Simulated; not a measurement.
# Mn2BeC, PBE: a self-consistent calculation at fixed positions

Program: an electronic-structure code (development build), plane waves with its own PAW datasets. The cell is a known structure type with other elements put in, then strained and with its atoms displaced. It was generated, and needn't be a real material.

## Input

Lengths are in Å, energies in eV and positions fractional. Keys for the starting density, mixing and convergence are left out.

```yaml
crystal:
  lattice:
    - [-0.03248, 2.767107, 2.66862]
    - [2.718104, -0.044165, 2.680306]
    - [2.697643, 2.758332, -0.023704]
  atoms:
    - { symbol: Mn, position: [0.246938, 0.241761, 0.242676] }
    - { symbol: Mn, position: [0.695369, 0.758152, 0.794795] }
    - { symbol: Be, position: [0.505172, 0.498242, 0.489914] }
    - { symbol: C, position: [0.969801, 0.038988, 0.968581] }
kpoints:
  mp_grid: { grid: [6, 6, 6], shift: [0.0, 0.0, 0.0] }
magnetization:
  spin_polarized: false
scf:
  occupations: { method: fermi_dirac }
  lower_state_search: "off"
hamiltonian:
  pseudopotentials: { kind: paw }
  xc: pbe
basis:
  ecutwfc: 420
```

## Result

- Free energy: -8138.2594 eV per cell, -2034.5648 eV per atom (its zero depends on the PAW datasets)
- Energy extrapolated to zero smearing: -8138.1595 eV per cell
- Valence electrons: 36
- k-points at the start of the run: 112
- Spin: not polarised

Electrons near each atom are the smooth valence density's integral over a sphere (radii in Å: Mn 1.40, Be 1.31, C 1.06). The spheres may overlap, only waves up to 11 Å⁻¹ are summed, and the values aren't ionic charges.

| Atom | Electrons |
|---|---|
| Mn 1 | 14.75 |
| Mn 2 | 14.77 |
| Be 3 | 2.29 |
| C 4 | 3.43 |

Long-wave Fourier components of the smooth valence density, as its integral over the cell times exp(-iG·r), in electrons:

| h k l | d, Å | Re | Im |
|---|---|---|---|
| 0 1 0 | 3.182 | 2.77 | -0.58 |
| 1 0 0 | 3.164 | -1.80 | -0.14 |
| 0 0 1 | 3.152 | 5.18 | -0.02 |
| 1 1 1 | 3.115 | 0.53 | 0.23 |
| 1 0 1 | 2.784 | -17.4 | -0.43 |
| 0 1 1 | 2.724 | -16.5 | 2.20 |
| 1 1 0 | 2.686 | -16.5 | -3.64 |
| 1 -1 0 | 1.966 | 15.1 | 3.02 |
| 0 1 -1 | 1.946 | 15.2 | 1.24 |
| 1 1 2 | 1.929 | 14.9 | -0.41 |
| 2 1 1 | 1.921 | 14.7 | 3.76 |
| 1 0 -1 | 1.917 | 13.9 | 3.94 |
| 1 2 1 | 1.908 | 15.0 | 0.80 |
| 1 -1 1 | 1.684 | -0.04 | 0.33 |

This state isn't known to be the ground state.
